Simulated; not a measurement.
# K2LiAlF6, r2SCAN: a self-consistent calculation at fixed positions

Program: an electronic-structure code (development build), plane waves with its own PAW datasets. The cell is strained, with displaced atoms. It was generated, and needn't be a real material.

## Input

Lengths are in Å, energies in eV and positions fractional. Keys for the starting density, mixing and convergence are left out.

```yaml
crystal:
  lattice:
    - [-0.036462, 4.019123, 3.982918]
    - [3.964308, -0.016855, 3.963311]
    - [3.945521, 3.98073, 0.001931]
  atoms:
    - { symbol: K, position: [0.280066, 0.191231, 0.294666] }
    - { symbol: K, position: [0.743164, 0.787596, 0.708895] }
    - { symbol: Li, position: [0.478862, 0.548322, 0.456078] }
    - { symbol: Al, position: [0.008114, 0.023479, 0.982726] }
    - { symbol: F, position: [0.775543, 0.2585, 0.215264] }
    - { symbol: F, position: [0.260398, 0.705745, 0.22971] }
    - { symbol: F, position: [0.235299, 0.768999, 0.802159] }
    - { symbol: F, position: [0.790788, 0.246852, 0.742883] }
    - { symbol: F, position: [0.191531, 0.224505, 0.780403] }
    - { symbol: F, position: [0.828208, 0.739308, 0.174888] }
kpoints:
  mp_grid: { grid: [4, 4, 4], shift: [0.5, 0.5, 0.0] }
magnetization:
  spin_polarized: false
scf:
  occupations: { method: gaussian, width: 0.0318 }
  lower_state_search: "off"
hamiltonian:
  pseudopotentials: { kind: paw }
  xc: r2scan
basis:
  ecutwfc: 500
```

## Result

- Free energy: -8704.2556 eV per cell, -870.4256 eV per atom (its zero depends on the PAW datasets)
- Energy extrapolated to zero smearing: -8704.2556 eV per cell
- Valence electrons: 66
- k-points at the start of the run: 32
- Spin: not polarised

Electrons near each atom are the smooth valence density's integral over a sphere (radii in Å: K 1.40, Li 1.40, Al 1.40, F 0.96). The spheres may overlap, only waves up to 11 Å⁻¹ are summed, and the values aren't ionic charges.

| Atom | Electrons |
|---|---|
| K 1 | 7.86 |
| K 2 | 7.85 |
| Li 3 | 3.08 |
| Al 4 | 5.54 |
| F 5 | 6.78 |
| F 6 | 6.77 |
| F 7 | 6.83 |
| F 8 | 6.79 |
| F 9 | 6.90 |
| F 10 | 6.78 |

Long-wave Fourier components of the smooth valence density, as its integral over the cell times exp(-iG·r), in electrons:

| h k l | d, Å | Re | Im |
|---|---|---|---|
| 1 0 0 | 4.637 | 5.71 | -0.80 |
| 0 1 0 | 4.607 | 2.45 | 0.58 |
| 1 1 1 | 4.581 | 7.61 | -0.09 |
| 0 0 1 | 4.578 | 3.68 | 0.02 |
| 1 0 1 | 4.008 | 3.60 | 2.70 |
| 0 1 1 | 3.973 | 2.31 | 6.80 |
| 1 1 0 | 3.972 | 4.12 | -2.70 |
| 1 -1 0 | 2.841 | -0.46 | 0.58 |
| 2 1 1 | 2.829 | 2.85 | -3.02 |
| 1 0 -1 | 2.815 | 4.27 | -2.22 |
| 0 1 -1 | 2.814 | -0.53 | -1.27 |
| 1 2 1 | 2.803 | 0.74 | 1.75 |
| 1 1 2 | 2.802 | 1.29 | 4.48 |
| 2 0 1 | 2.427 | 5.08 | -0.89 |

This state isn't known to be the ground state.
